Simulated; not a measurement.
# SbMo3, a composed functional: a self-consistent calculation at fixed positions

Program: an electronic-structure code (development build), plane waves with its own PAW datasets. The cell is a known structure type with other elements put in, then strained and with its atoms displaced. It was generated, and needn't be a real material.

## Input

Lengths are in Å, energies in eV and positions fractional. Keys for the starting density, mixing and convergence are left out.

```yaml
crystal:
  lattice:
    - [-0.030824, 3.008925, 3.089314]
    - [3.076152, -0.043809, 3.102299]
    - [3.024381, 2.970138, 0.007963]
  atoms:
    - { symbol: Sb, position: [0.002242, 0.988417, 0.009338] }
    - { symbol: Mo, position: [0.506393, 0.48137, 0.519352] }
    - { symbol: Mo, position: [0.258738, 0.228105, 0.248612] }
    - { symbol: Mo, position: [0.743013, 0.752462, 0.752153] }
kpoints:
  mp_grid: { grid: [5, 5, 5], shift: [0.5, 0.5, 0.5] }
magnetization:
  spin_polarized: false
scf:
  occupations: { method: gaussian, width: 0.0259 }
  lower_state_search: "off"
hamiltonian:
  pseudopotentials: { kind: paw }
  xc: { exchange: r2scan, correlation: pbesol }
basis:
  ecutwfc: 500
```

## Result

- Free energy: -21430.2021 eV per cell, -5357.5505 eV per atom (its zero depends on the PAW datasets)
- Energy extrapolated to zero smearing: -21430.2016 eV per cell
- Valence electrons: 57
- k-points at the start of the run: 63
- Spin: not polarised

Electrons near each atom are the smooth valence density's integral over a sphere (radii in Å: Sb 1.40, Mo 1.40). The spheres may overlap, only waves up to 11 Å⁻¹ are summed, and the values aren't ionic charges.

| Atom | Electrons |
|---|---|
| Sb 1 | 13.85 |
| Mo 2 | 13.16 |
| Mo 3 | 13.34 |
| Mo 4 | 13.33 |

Long-wave Fourier components of the smooth valence density, as its integral over the cell times exp(-iG·r), in electrons:

| h k l | d, Å | Re | Im |
|---|---|---|---|
| 0 1 0 | 3.571 | 2.47 | -0.24 |
| 1 0 0 | 3.551 | 0.12 | 0.23 |
| 1 1 1 | 3.502 | 0.34 | 0.37 |
| 0 0 1 | 3.490 | 1.28 | 0.50 |
| 1 1 0 | 3.092 | 0.94 | 0.26 |
| 0 1 1 | 3.065 | 1.04 | -0.86 |
| 1 0 1 | 3.011 | 0.87 | -1.80 |
| 1 2 1 | 2.184 | 21.5 | 1.99 |
| 1 -1 0 | 2.178 | 21.5 | -2.02 |
| 1 0 -1 | 2.169 | 21.5 | 0.66 |
| 0 1 -1 | 2.159 | 21.1 | 2.64 |
| 2 1 1 | 2.155 | 21.2 | -0.03 |
| 1 1 2 | 2.119 | 20.6 | -0.67 |
| 1 2 0 | 1.867 | 0.89 | -0.10 |

This state isn't known to be the ground state.
